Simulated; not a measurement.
# MgTe, PBE: a self-consistent calculation at fixed positions

Program: an electronic-structure code (development build), plane waves with its own PAW datasets. The cell is a known structure type with other elements put in, at an estimated volume. It was generated, and needn't be a real material.

## Input

Lengths are in Å, energies in eV and positions fractional. Keys for the starting density, mixing and convergence are left out.

```yaml
crystal:
  lattice:
    - [0.0, 3.013759, 3.013759]
    - [3.013759, 0.0, 3.013759]
    - [3.013759, 3.013759, 0.0]
  atoms:
    - { symbol: Mg, position: [0.0, 0.0, 0.0] }
    - { symbol: Te, position: [0.5, 0.5, 0.5] }
kpoints:
  mp_grid: { grid: [5, 5, 5], shift: [0.0, 0.0, 0.0] }
magnetization:
  spin_polarized: false
scf:
  occupations: { method: gaussian, width: 0.0198 }
  lower_state_search: "off"
hamiltonian:
  pseudopotentials: { kind: paw }
  xc: pbe
basis:
  ecutwfc: 420
```

## Result

- Free energy: -8905.3632 eV per cell, -4452.6816 eV per atom (its zero depends on the PAW datasets)
- Energy extrapolated to zero smearing: -8905.3632 eV per cell
- Valence electrons: 26
- k-points at the start of the run: 10
- Spin: not polarised

Electrons near each atom are the smooth valence density's integral over a sphere (radii in Å: Mg 1.40, Te 1.40). The spheres may overlap, only waves up to 11 Å⁻¹ are summed, and the values aren't ionic charges.

| Atom | Electrons |
|---|---|
| Mg 1 | 8.74 |
| Te 2 | 14.21 |

Long-wave Fourier components of the smooth valence density, as its integral over the cell times exp(-iG·r), in electrons:

| h k l | d, Å | Re | Im |
|---|---|---|---|
| 1 1 1 | 3.480 | -3.18 | 0.00 |
| 0 0 1 | 3.480 | -3.18 | 0.00 |
| 0 1 0 | 3.480 | -3.18 | 0.00 |
| 1 0 0 | 3.480 | -3.18 | 0.00 |
| 0 1 1 | 3.014 | 16.5 | 0.00 |
| 1 0 1 | 3.014 | 16.5 | 0.00 |
| 1 1 0 | 3.014 | 16.5 | 0.00 |
| 1 2 1 | 2.131 | 12.4 | 0.00 |
| 2 1 1 | 2.131 | 12.4 | 0.00 |
| 0 1 -1 | 2.131 | 12.4 | 0.00 |
| 1 0 -1 | 2.131 | 12.4 | 0.00 |
| 1 1 2 | 2.131 | 12.4 | 0.00 |
| 1 -1 0 | 2.131 | 12.4 | 0.00 |
| 0 1 2 | 1.817 | 0.24 | 0.00 |

This state isn't known to be the ground state.
